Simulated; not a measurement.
# NiP, a composed functional: a self-consistent calculation at fixed positions

Program: an electronic-structure code (development build), plane waves with its own PAW datasets. The cell is a known structure type with other elements put in, at an estimated volume. It was generated, and needn't be a real material.

## Input

Lengths are in Å, energies in eV and positions fractional. Keys for the starting density, mixing and convergence are left out.

```yaml
crystal:
  lattice:
    - [0.0, 2.628637, 2.628637]
    - [2.628637, 0.0, 2.628637]
    - [2.628637, 2.628637, 0.0]
  atoms:
    - { symbol: Ni, position: [0.0, 0.0, 0.0], spin: 2.0 }
    - { symbol: P, position: [0.25, 0.25, 0.25] }
kpoints:
  mp_grid: { grid: [6, 6, 6], shift: [0, 0, 0] }
magnetization:
  spin_polarized: true
scf:
  occupations: { method: fermi_dirac }
hamiltonian:
  pseudopotentials: { kind: paw }
  xc:
    exchange: pbe
    correlation: pbe
    exx: { coeff: 0.15, omega: 0.174 }
basis:
  ecutwfc: 420
```

## Result

- Free energy: -6594.2794 eV per cell, -3297.1397 eV per atom (its zero depends on the PAW datasets)
- Energy extrapolated to zero smearing: -6594.2596 eV per cell
- Valence electrons: 23
- k-points at the start of the run: 16
- Spin: collinear, with every site's spin moment under 0.01 μB

Electrons near each atom are the smooth valence density's integral over a sphere (radii in Å: Ni 1.38, P 1.39). The spheres may overlap, only waves up to 11 Å⁻¹ are summed, and the values aren't ionic charges.

| Atom | Electrons |
|---|---|
| Ni 1 | 17.90 |
| P 2 | 4.49 |

Long-wave Fourier components of the smooth valence density, as its integral over the cell times exp(-iG·r), in electrons:

| h k l | d, Å | Re | Im |
|---|---|---|---|
| 0 0 1 | 3.035 | 13.7 | -1.73 |
| 0 1 0 | 3.035 | 13.7 | -1.73 |
| 1 0 0 | 3.035 | 13.7 | -1.73 |
| 1 1 1 | 3.035 | 13.7 | 1.73 |
| 0 1 1 | 2.629 | 11.5 | 0.00 |
| 1 0 1 | 2.629 | 11.5 | 0.00 |
| 1 1 0 | 2.629 | 11.5 | 0.00 |
| 0 1 -1 | 1.859 | 9.97 | 0.00 |
| 1 0 -1 | 1.859 | 9.97 | 0.00 |
| 1 1 2 | 1.859 | 9.97 | 0.00 |
| 1 -1 0 | 1.859 | 9.97 | 0.00 |
| 1 2 1 | 1.859 | 9.97 | 0.00 |
| 2 1 1 | 1.859 | 9.97 | 0.00 |
| 0 1 2 | 1.585 | 8.33 | -0.17 |

This state isn't known to be the ground state.
